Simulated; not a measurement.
# Cl4Be2, PBE: a self-consistent calculation at fixed positions

Program: an electronic-structure code (development build), plane waves with its own PAW datasets. The cell is a known structure type with other elements put in, then strained and with its atoms displaced. It was generated, and needn't be a real material.

## Input

Lengths are in Å, energies in eV and positions fractional. Keys for the starting density, mixing and convergence are left out.

```yaml
crystal:
  lattice:
    - [-0.043097, -0.022818, 5.333745]
    - [5.376385, -0.033867, -0.0433]
    - [2.678103, 4.919846, -2.709938]
  atoms:
    - { symbol: Cl, position: [0.117459, 0.094274, 0.231558] }
    - { symbol: Cl, position: [0.903524, 0.900031, 0.773816] }
    - { symbol: Cl, position: [0.384516, 0.342738, 0.774484] }
    - { symbol: Cl, position: [0.625777, 0.65888, 0.235781] }
    - { symbol: Be, position: [0.249606, 0.997353, 0.005215] }
    - { symbol: Be, position: [0.760848, 0.003658, 0.993739] }
kpoints:
  mp_grid: { grid: [4, 4, 4], shift: [0.5, 0.5, 0.0] }
magnetization:
  spin_polarized: false
scf:
  occupations: { method: fermi_dirac }
  lower_state_search: "off"
hamiltonian:
  pseudopotentials: { kind: paw }
  xc: pbe
basis:
  ecutwfc: 420
```

## Result

- Free energy: -4511.7421 eV per cell, -751.9570 eV per atom (its zero depends on the PAW datasets)
- Energy extrapolated to zero smearing: -4511.7421 eV per cell
- Valence electrons: 32
- k-points at the start of the run: 32
- Spin: not polarised

Electrons near each atom are the smooth valence density's integral over a sphere (radii in Å: Cl 1.28, Be 1.31). The spheres may overlap, only waves up to 11 Å⁻¹ are summed, and the values aren't ionic charges.

| Atom | Electrons |
|---|---|
| Cl 1 | 6.29 |
| Cl 2 | 6.29 |
| Cl 3 | 6.23 |
| Cl 4 | 6.23 |
| Be 5 | 2.27 |
| Be 6 | 2.15 |

Long-wave Fourier components of the smooth valence density, as its integral over the cell times exp(-iG·r), in electrons:

| h k l | d, Å | Re | Im |
|---|---|---|---|
| 0 0 1 | 4.925 | 5.04 | -0.08 |
| 0 1 0 | 4.744 | 4.98 | 0.18 |
| 1 0 -1 | 4.707 | -0.42 | -0.39 |
| 0 1 1 | 4.693 | 5.37 | -0.31 |
| 1 0 0 | 4.673 | 0.64 | -0.31 |
| 1 -1 -1 | 3.817 | 0.82 | -0.15 |
| 1 1 0 | 3.756 | 1.05 | -0.08 |
| 1 -1 0 | 3.021 | 14.0 | -0.79 |
| 1 -1 -2 | 3.013 | -13.6 | 0.06 |
| 1 1 -1 | 3.008 | 13.7 | -0.27 |
| 1 1 1 | 2.965 | -13.0 | 0.87 |
| 0 1 -1 | 2.818 | -0.75 | -0.01 |
| 1 0 -2 | 2.807 | -0.24 | 0.21 |
| 0 1 2 | 2.786 | -0.73 | -0.22 |

This state isn't known to be the ground state.
